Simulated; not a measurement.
# CoO2H2, r2SCAN: a self-consistent calculation at fixed positions

Program: an electronic-structure code (development build), plane waves with its own PAW datasets. The cell matches entry 1548810 of the Crystallography Open Database, at 0.990 times its volume per atom.

## Input

Lengths are in Å, energies in eV and positions fractional. Keys for the starting density, mixing and convergence are left out.

```yaml
crystal:
  lattice:
    - [3.17560415, 0.0, 0.0]
    - [-1.58780208, 2.75015692, 0.0]
    - [0.0, 0.0, 4.63781736]
  atoms:
    - { symbol: Co, position: [0.0, 0.0, 0.0] }
    - { symbol: O, position: [0.3333, 0.6667, 0.2246] }
    - { symbol: O, position: [0.6667, 0.3333, 0.7754] }
    - { symbol: H, position: [0.3333, 0.6667, 0.429] }
    - { symbol: H, position: [0.6667, 0.3333, 0.571] }
kpoints:
  mp_grid: { grid: [6, 6, 4], shift: [0.0, 0.0, 0.0] }
magnetization:
  spin_polarized: false
scf:
  occupations: { method: fermi_dirac }
  lower_state_search: "off"
hamiltonian:
  pseudopotentials: { kind: paw }
  xc: r2scan
basis:
  ecutwfc: 500
```

## Result

- Free energy: -6299.1995 eV per cell, -1259.8399 eV per atom (its zero depends on the PAW datasets)
- Energy extrapolated to zero smearing: -6299.1225 eV per cell
- Valence electrons: 31
- k-points at the start of the run: 47
- Spin: not polarised

Electrons near each atom are the smooth valence density's integral over a sphere (radii in Å: Co 1.39, O 0.95, H 0.66). The spheres may overlap, only waves up to 11 Å⁻¹ are summed, and the values aren't ionic charges.

| Atom | Electrons |
|---|---|
| Co 1 | 16.54 |
| O 2 | 5.87 |
| O 3 | 5.87 |
| H 4 | 1.11 |
| H 5 | 1.11 |

Long-wave Fourier components of the smooth valence density, as its integral over the cell times exp(-iG·r), in electrons:

| h k l | d, Å | Re | Im |
|---|---|---|---|
| 0 0 1 | 4.638 | 15.1 | 0.00 |
| 0 1 0 | 2.750 | 7.31 | 0.00 |
| 1 0 0 | 2.750 | 7.31 | 0.00 |
| 1 -1 0 | 2.750 | 7.30 | 0.00 |
| 0 1 1 | 2.365 | 17.4 | 0.00 |
| 0 1 -1 | 2.365 | 4.07 | 0.00 |
| 1 0 1 | 2.365 | 4.07 | 0.00 |
| 1 0 -1 | 2.365 | 17.4 | 0.00 |
| 1 -1 1 | 2.365 | 17.4 | 0.00 |
| 1 -1 -1 | 2.365 | 4.07 | 0.00 |
| 0 0 2 | 2.319 | 4.21 | 0.00 |
| 0 1 2 | 1.773 | 11.8 | 0.00 |
| 0 1 -2 | 1.773 | 9.96 | 0.00 |
| 1 0 2 | 1.773 | 9.96 | 0.00 |

This state isn't known to be the ground state.
